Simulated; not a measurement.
# P4Mn4Y2, PBE: a self-consistent calculation at fixed positions

Program: an electronic-structure code (development build), plane waves with its own PAW datasets. The cell is disordered. It was generated, and needn't be a real material.

## Input

Lengths are in Å, energies in eV and positions fractional. Keys for the starting density, mixing and convergence are left out.

```yaml
crystal:
  lattice:
    - [4.304501, -1.247737, -1.022379]
    - [0.217261, 5.361226, 0.073663]
    - [0.782731, -1.001422, 6.136796]
  atoms:
    - { symbol: P, position: [0.551195, 0.642163, 0.847187] }
    - { symbol: P, position: [0.921374, 0.874695, 0.366348] }
    - { symbol: P, position: [0.05128, 0.283554, 0.253982] }
    - { symbol: P, position: [0.860553, 0.04028, 0.96422] }
    - { symbol: Mn, position: [0.419906, 0.563554, 0.489427] }
    - { symbol: Mn, position: [0.441667, 0.016222, 0.294295] }
    - { symbol: Mn, position: [0.3054, 0.078247, 0.796542] }
    - { symbol: Mn, position: [0.507882, 0.402333, 0.120781] }
    - { symbol: "Y", position: [0.844323, 0.259832, 0.625242] }
    - { symbol: "Y", position: [0.064282, 0.643329, 0.020119] }
kpoints:
  mp_grid: { grid: [4, 4, 3], shift: [0.0, 0.5, 0.5] }
magnetization:
  spin_polarized: false
scf:
  occupations: { method: fermi_dirac }
  lower_state_search: "off"
hamiltonian:
  pseudopotentials: { kind: paw }
  xc: pbe
basis:
  ecutwfc: 420
```

## Result

- Free energy: -26312.0461 eV per cell, -2631.2046 eV per atom (its zero depends on the PAW datasets)
- Energy extrapolated to zero smearing: -26311.8227 eV per cell
- Valence electrons: 102
- k-points at the start of the run: 24
- Spin: not polarised

Electrons near each atom are the smooth valence density's integral over a sphere (radii in Å: P 1.39, Mn 1.40, Y 1.40). The spheres may overlap, only waves up to 11 Å⁻¹ are summed, and the values aren't ionic charges.

| Atom | Electrons |
|---|---|
| P 1 | 5.13 |
| P 2 | 4.79 |
| P 3 | 5.37 |
| P 4 | 5.23 |
| Mn 5 | 14.70 |
| Mn 6 | 14.66 |
| Mn 7 | 14.53 |
| Mn 8 | 15.02 |
| Y 9 | 9.38 |
| Y 10 | 9.61 |

Long-wave Fourier components of the smooth valence density, as its integral over the cell times exp(-iG·r), in electrons:

| h k l | d, Å | Re | Im |
|---|---|---|---|
| 0 0 1 | 6.177 | 2.42 | -7.86 |
| 0 1 0 | 5.147 | -0.94 | -10.8 |
| 1 0 0 | 4.447 | -23.5 | -14.6 |
| 0 1 -1 | 4.306 | -2.77 | -5.78 |
| 1 -1 0 | 3.872 | 2.39 | -9.14 |
| 1 0 -1 | 3.782 | 4.53 | -12.4 |
| 0 1 1 | 3.676 | 2.56 | 3.27 |
| 1 0 1 | 3.457 | 6.83 | 10.6 |
| 1 -1 1 | 3.338 | 1.01 | -15.9 |
| 1 -1 -1 | 3.226 | 2.36 | -18.9 |
| 0 0 2 | 3.088 | -2.33 | 0.00 |
| 1 1 0 | 3.016 | 6.01 | -1.49 |
| 1 1 -1 | 2.896 | -17.6 | 7.76 |
| 0 1 -2 | 2.857 | -17.6 | -6.36 |

This state isn't known to be the ground state.
